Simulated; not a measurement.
# Ta4Se8, r2SCAN: a self-consistent calculation at fixed positions

Program: an electronic-structure code (development build), plane waves with its own PAW datasets. The cell is a known structure type with other elements put in, then strained and with its atoms displaced. It was generated, and needn't be a real material.

## Input

Lengths are in Å, energies in eV and positions fractional. Keys for the starting density, mixing and convergence are left out.

```yaml
crystal:
  lattice:
    - [3.497151, 0.015738, -0.012188]
    - [-1.734946, 2.967589, 0.031275]
    - [-0.089134, 0.212641, 25.255337]
  atoms:
    - { symbol: Ta, position: [0.992992, 0.989966, 0.251275] }
    - { symbol: Ta, position: [0.990833, 0.991721, 0.749459] }
    - { symbol: Se, position: [0.330353, 0.66454, 0.310791] }
    - { symbol: Se, position: [0.326377, 0.665106, 0.688043] }
    - { symbol: Se, position: [0.667099, 0.348582, 0.437048] }
    - { symbol: Se, position: [0.682062, 0.343782, 0.562634] }
    - { symbol: Se, position: [0.672329, 0.345429, 0.186563] }
    - { symbol: Se, position: [0.653079, 0.326536, 0.810544] }
    - { symbol: Ta, position: [0.337448, 0.667967, 0.502629] }
    - { symbol: Ta, position: [0.991053, 0.009719, 0.998891] }
    - { symbol: Se, position: [0.337646, 0.666614, 0.061579] }
    - { symbol: Se, position: [0.334742, 0.661913, 0.938153] }
kpoints:
  mp_grid: { grid: [6, 6, 1], shift: [0.0, 0.5, 0.5] }
magnetization:
  spin_polarized: false
scf:
  occupations: { method: fermi_dirac, width: 0.048 }
  lower_state_search: "off"
hamiltonian:
  pseudopotentials: { kind: paw }
  xc: r2scan
basis:
  ecutwfc: 500
```

## Result

- Free energy: -83612.6977 eV per cell, -6967.7248 eV per atom (its zero depends on the PAW datasets)
- Energy extrapolated to zero smearing: -83612.6734 eV per cell
- Valence electrons: 180
- k-points at the start of the run: 18
- Spin: not polarised

Electrons near each atom are the smooth valence density's integral over a sphere (radii in Å: Ta 1.40, Se 1.40). The spheres may overlap, only waves up to 11 Å⁻¹ are summed, and the values aren't ionic charges.

| Atom | Electrons |
|---|---|
| Ta 1 | 11.36 |
| Ta 2 | 11.39 |
| Se 3 | 15.34 |
| Se 4 | 15.30 |
| Se 5 | 15.21 |
| Se 6 | 15.34 |
| Se 7 | 15.21 |
| Se 8 | 15.30 |
| Ta 9 | 11.36 |
| Ta 10 | 11.40 |
| Se 11 | 15.28 |
| Se 12 | 15.32 |

Long-wave Fourier components of the smooth valence density, as the integral over the cell of the density times exp(-iG·r), in electrons:

| h k l | d, Å | Re | Im |
|---|---|---|---|
| 0 0 1 | 25.252 | 0.05 | 0.36 |
| 0 0 2 | 12.626 | -0.25 | -0.61 |
| 0 0 3 | 8.417 | 0.84 | 0.35 |
| 0 0 4 | 6.313 | 44.8 | -0.56 |
| 0 0 5 | 5.050 | 0.12 | 1.85 |
| 0 0 6 | 4.209 | -0.90 | 0.89 |
| 0 0 7 | 3.607 | 1.73 | 0.95 |
| 0 0 8 | 3.156 | -62.3 | -3.41 |
| 1 0 0 | 3.027 | -26.8 | -4.56 |
| 1 0 1 | 3.006 | 8.82 | -15.5 |
| 1 0 -1 | 3.005 | 7.70 | -14.6 |
| 1 -1 0 | 3.003 | -25.6 | 5.83 |
| 1 -1 -1 | 2.987 | 10.3 | 16.9 |
| 1 -1 1 | 2.977 | 9.61 | 15.6 |

This state isn't known to be the ground state.
